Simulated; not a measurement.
# F6La2Sn4, a composed functional: a self-consistent calculation at fixed positions

Program: an electronic-structure code (development build), plane waves with its own PAW datasets. The cell is a known structure type with other elements put in, at an estimated volume. It was generated, and needn't be a real material.

## Input

Lengths are in Å, energies in eV and positions fractional. Keys for the starting density, mixing and convergence are left out.

```yaml
crystal:
  lattice:
    - [0.0, 4.20323, 0.0]
    - [6.491879, -2.101615, 0.0]
    - [0.0, 0.0, -8.981507]
  atoms:
    - { symbol: F, position: [0.2085, 0.417, 0.462] }
    - { symbol: F, position: [0.7915, 0.583, 0.962] }
    - { symbol: F, position: [0.2085, 0.417, 0.038] }
    - { symbol: F, position: [0.7915, 0.583, 0.538] }
    - { symbol: La, position: [0.0167, 0.0334, 0.75] }
    - { symbol: La, position: [0.9833, 0.9666, 0.25] }
    - { symbol: F, position: [0.2887, 0.5774, 0.75] }
    - { symbol: F, position: [0.7113, 0.4226, 0.25] }
    - { symbol: Sn, position: [0.362, 0.724, 0.5641] }
    - { symbol: Sn, position: [0.638, 0.276, 0.0641] }
    - { symbol: Sn, position: [0.362, 0.724, 0.9359] }
    - { symbol: Sn, position: [0.638, 0.276, 0.4359] }
kpoints:
  mp_grid: { grid: [5, 3, 2], shift: [0.0, 0.0, 0.5] }
magnetization:
  spin_polarized: false
scf:
  occupations: { method: fermi_dirac, width: 0.0875 }
  lower_state_search: "off"
hamiltonian:
  pseudopotentials: { kind: paw }
  xc: { exchange: r2scan, correlation: pbe }
basis:
  ecutwfc: 500
```

## Result

- Free energy: -41538.6501 eV per cell, -3461.5542 eV per atom (its zero depends on the PAW datasets)
- Energy extrapolated to zero smearing: -41538.5360 eV per cell
- Valence electrons: 120
- k-points at the start of the run: 8
- Spin: not polarised

Electrons near each atom are the smooth valence density's integral over a sphere (radii in Å: F 0.96, La 1.40, Sn 1.40). The spheres may overlap, only waves up to 11 Å⁻¹ are summed, and the values aren't ionic charges.

| Atom | Electrons |
|---|---|
| F 1 | 6.77 |
| F 2 | 6.77 |
| F 3 | 6.77 |
| F 4 | 6.77 |
| La 5 | 8.16 |
| La 6 | 8.16 |
| F 7 | 6.90 |
| F 8 | 6.90 |
| Sn 9 | 12.37 |
| Sn 10 | 12.37 |
| Sn 11 | 12.37 |
| Sn 12 | 12.37 |

Long-wave Fourier components of the smooth valence density, as its integral over the cell times exp(-iG·r), in electrons:

| h k l | d, Å | Re | Im |
|---|---|---|---|
| 0 1 0 | 6.492 | -25.5 | 0.00 |
| 0 1 1 | 5.261 | -23.4 | 0.00 |
| 0 1 -1 | 5.261 | 23.4 | 0.00 |
| 0 0 2 | 4.491 | 26.1 | 0.00 |
| 1 0 0 | 3.999 | -11.2 | 0.00 |
| 1 -1 0 | 3.999 | -11.2 | 0.00 |
| 0 1 2 | 3.693 | -22.3 | 0.00 |
| 0 1 -2 | 3.693 | -22.3 | 0.00 |
| 1 0 1 | 3.653 | 18.2 | 0.00 |
| 1 0 -1 | 3.653 | -18.2 | 0.00 |
| 1 -1 1 | 3.653 | -18.1 | 0.00 |
| 1 -1 -1 | 3.653 | 18.1 | 0.00 |
| 0 2 0 | 3.246 | -6.53 | 0.00 |
| 0 2 1 | 3.053 | 20.5 | 0.00 |

This state isn't known to be the ground state.
